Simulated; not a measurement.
# RhCd2, a composed functional: a self-consistent calculation at fixed positions

Program: an electronic-structure code (development build), plane waves with its own PAW datasets. The cell is a known structure type with other elements put in, then strained and with its atoms displaced. It was generated, and needn't be a real material.

## Input

Lengths are in Å, energies in eV and positions fractional. Keys for the starting density, mixing and convergence are left out.

```yaml
crystal:
  lattice:
    - [4.683567, 0.001286, -0.041624]
    - [0.001286, 4.389214, -0.115176]
    - [-0.02742, -0.075873, 2.988008]
  atoms:
    - { symbol: Rh, position: [0.975234, 0.012867, 0.057321] }
    - { symbol: Cd, position: [0.960077, 0.505446, 0.407239] }
    - { symbol: Cd, position: [0.474958, 0.023437, 0.546671] }
kpoints:
  mp_grid: { grid: [4, 4, 6], shift: [0.0, 0.5, 0.5] }
magnetization:
  spin_polarized: false
scf:
  occupations: { method: fermi_dirac, width: 0.0154 }
  lower_state_search: "off"
hamiltonian:
  pseudopotentials: { kind: paw }
  xc: { exchange: r2scan, correlation: pbe }
basis:
  ecutwfc: 500
```

## Result

- Free energy: -22950.3918 eV per cell, -7650.1306 eV per atom (its zero depends on the PAW datasets)
- Energy extrapolated to zero smearing: -22950.3909 eV per cell
- Valence electrons: 57
- k-points at the start of the run: 48
- Spin: not polarised

Electrons near each atom are the smooth valence density's integral over a sphere (radii in Å: Rh 1.40, Cd 1.40). The spheres may overlap, only waves up to 11 Å⁻¹ are summed, and the values aren't ionic charges.

| Atom | Electrons |
|---|---|
| Rh 1 | 16.45 |
| Cd 2 | 19.02 |
| Cd 3 | 18.80 |

Long-wave Fourier components of the smooth valence density, as its integral over the cell times exp(-iG·r), in electrons:

| h k l | d, Å | Re | Im |
|---|---|---|---|
| 1 0 0 | 4.683 | 13.6 | 3.70 |
| 0 1 0 | 4.385 | 13.5 | -2.94 |
| 1 -1 0 | 3.201 | -15.8 | -5.49 |
| 1 1 0 | 3.201 | -16.4 | -2.31 |
| 0 0 1 | 2.985 | -14.0 | -7.31 |
| 1 0 -1 | 2.538 | 7.35 | 13.5 |
| 0 1 -1 | 2.529 | 6.64 | -6.02 |
| 1 0 1 | 2.497 | 12.4 | -12.1 |
| 0 1 1 | 2.410 | 7.14 | 7.02 |
| 2 0 0 | 2.341 | 28.0 | 11.2 |
| 1 1 -1 | 2.239 | 27.0 | 2.69 |
| 1 -1 1 | 2.211 | 24.8 | 7.09 |
| 0 2 0 | 2.192 | 27.6 | -4.93 |
| 1 -1 -1 | 2.156 | 24.2 | 6.94 |

This state isn't known to be the ground state.
